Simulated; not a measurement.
# Pb2Dy, a composed functional: a self-consistent calculation at fixed positions

Program: an electronic-structure code (development build), plane waves with its own PAW datasets. The cell is a known structure type with other elements put in, then strained and with its atoms displaced. It was generated, and needn't be a real material.

## Input

Lengths are in Å, energies in eV and positions fractional. Keys for the starting density, mixing and convergence are left out.

```yaml
crystal:
  lattice:
    - [2.50305, 4.344752, 0.000163]
    - [-2.508671, 4.347997, 0.00088]
    - [-0.000517, 0.000434, 3.617135]
  atoms:
    - { symbol: Pb, position: [0.359883, 0.311992, 0.565818] }
    - { symbol: Pb, position: [0.661062, 0.610621, 0.456811] }
    - { symbol: Dy, position: [0.023669, 0.003027, 0.927091] }
kpoints:
  mp_grid: { grid: [4, 4, 5], shift: [0.5, 0.0, 0.5] }
magnetization:
  spin_polarized: false
scf:
  occupations: { method: fermi_dirac }
  lower_state_search: standard
hamiltonian:
  pseudopotentials: { kind: paw }
  xc: { exchange: r2scan, correlation: pbe }
basis:
  ecutwfc: 500
```

## Result

- Free energy: -34450.0222 eV per cell, -11483.3407 eV per atom (its zero depends on the PAW datasets)
- Energy extrapolated to zero smearing: -34449.8622 eV per cell
- Valence electrons: 48
- k-points at the start of the run: 40
- Spin: not polarised

Electrons near each atom are the smooth valence density's integral over a sphere (radii in Å: Pb 1.40, Dy 1.40). The spheres may overlap, only waves up to 11 Å⁻¹ are summed, and the values aren't ionic charges.

| Atom | Electrons |
|---|---|
| Pb 1 | 12.27 |
| Pb 2 | 12.25 |
| Dy 3 | 17.88 |

Long-wave Fourier components of the smooth valence density, as its integral over the cell times exp(-iG·r), in electrons:

| h k l | d, Å | Re | Im |
|---|---|---|---|
| 1 1 0 | 4.346 | 9.16 | -3.75 |
| 0 1 0 | 4.344 | 3.91 | -3.21 |
| 1 0 0 | 4.339 | 3.56 | -1.54 |
| 0 0 1 | 3.617 | -4.10 | 7.47 |
| 1 1 1 | 2.781 | 11.0 | 3.36 |
| 0 1 1 | 2.780 | 22.0 | 7.02 |
| 1 1 -1 | 2.780 | 17.8 | -4.92 |
| 0 1 -1 | 2.779 | 14.2 | -4.27 |
| 1 0 -1 | 2.779 | 13.6 | -6.76 |
| 1 0 1 | 2.778 | 22.5 | 2.08 |
| 1 2 0 | 2.510 | 21.3 | 2.64 |
| 2 1 0 | 2.507 | 21.9 | -2.16 |
| 1 -1 0 | 2.506 | 22.3 | -5.08 |
| 2 2 0 | 2.173 | 1.67 | -5.87 |

This state isn't known to be the ground state.
